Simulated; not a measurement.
# Eu2Cl4, LDA +U: a self-consistent calculation at fixed positions

Program: an electronic-structure code (development build), plane waves with its own PAW datasets. The cell is a known structure type with other elements put in, at an estimated volume. It was generated, and needn't be a real material.

## Input

Lengths are in Å, energies in eV and positions fractional. Keys for the starting density, mixing and convergence are left out.

```yaml
crystal:
  lattice:
    - [3.45948075, 3.45948075, 0.0]
    - [-3.45948075, 3.45948075, 0.0]
    - [0.0, 0.0, 6.91896151]
  atoms:
    - { symbol: Eu, position: [0.0, 0.0, 0.0], spin: 7.0 }
    - { symbol: Eu, position: [0.5, 0.5, 0.5], spin: 7.0 }
    - { symbol: Cl, position: [0.5, 0.0, 0.25] }
    - { symbol: Cl, position: [0.0, 0.5, 0.75] }
    - { symbol: Cl, position: [0.5, 0.0, 0.75] }
    - { symbol: Cl, position: [0.0, 0.5, 0.25] }
kpoints:
  mp_grid: { grid: [4, 4, 3], shift: [0.0, 0.0, 0.0] }
magnetization:
  spin_polarized: true
scf:
  occupations: { method: fermi_dirac }
hamiltonian:
  pseudopotentials: { kind: paw }
  xc: lda
  hubbard:
    projectors: all-electron-ortho-atomic
    sites: [{ species: Eu, l: f, u_eff: 4.69 }]
basis:
  ecutwfc: 420
```

## Result

- Free energy: -21321.6808 eV per cell, -3553.6135 eV per atom (its zero depends on the PAW datasets)
- Energy extrapolated to zero smearing: -21321.6808 eV per cell
- Valence electrons: 62
- k-points at the start of the run: 12
- Spin: collinear
- Total spin moment of the cell: about 14.0 μB

Electrons near each atom are the smooth valence density's integral over a sphere (radii in Å: Eu 1.40, Cl 1.28). The spheres may overlap, only waves up to 11 Å⁻¹ are summed, and the values aren't ionic charges. The spin moments are the program's own, from other spheres that don't overlap.

| Atom | Electrons | Spin moment, μB |
|---|---|---|
| Eu 1 | 14.79 | 6.89 |
| Eu 2 | 14.79 | 6.89 |
| Cl 3 | 6.22 | -0.01 |
| Cl 4 | 6.22 | -0.01 |
| Cl 5 | 6.22 | -0.01 |
| Cl 6 | 6.22 | -0.01 |

Long-wave Fourier components of the smooth valence density, as the integral over the cell of the density times exp(-iG·r), in electrons:

| h k l | d, Å | Re | Im |
|---|---|---|---|
| 0 1 1 | 3.995 | 24.0 | 0.00 |
| 0 1 -1 | 3.995 | 24.0 | 0.00 |
| 1 0 1 | 3.995 | 24.0 | 0.00 |
| 1 0 -1 | 3.995 | 24.0 | 0.00 |
| 0 0 2 | 3.459 | 5.00 | 0.00 |
| 1 1 0 | 3.459 | 5.00 | 0.00 |
| 1 -1 0 | 3.459 | 5.00 | 0.00 |
| 1 1 2 | 2.446 | 25.9 | 0.00 |
| 1 1 -2 | 2.446 | 25.9 | 0.00 |
| 1 -1 2 | 2.446 | 25.9 | 0.00 |
| 1 -1 -2 | 2.446 | 25.9 | 0.00 |
| 0 2 0 | 2.446 | 25.9 | 0.00 |
| 2 0 0 | 2.446 | 25.9 | 0.00 |
| 0 1 3 | 2.086 | 13.0 | 0.00 |

This state isn't known to be the ground state.
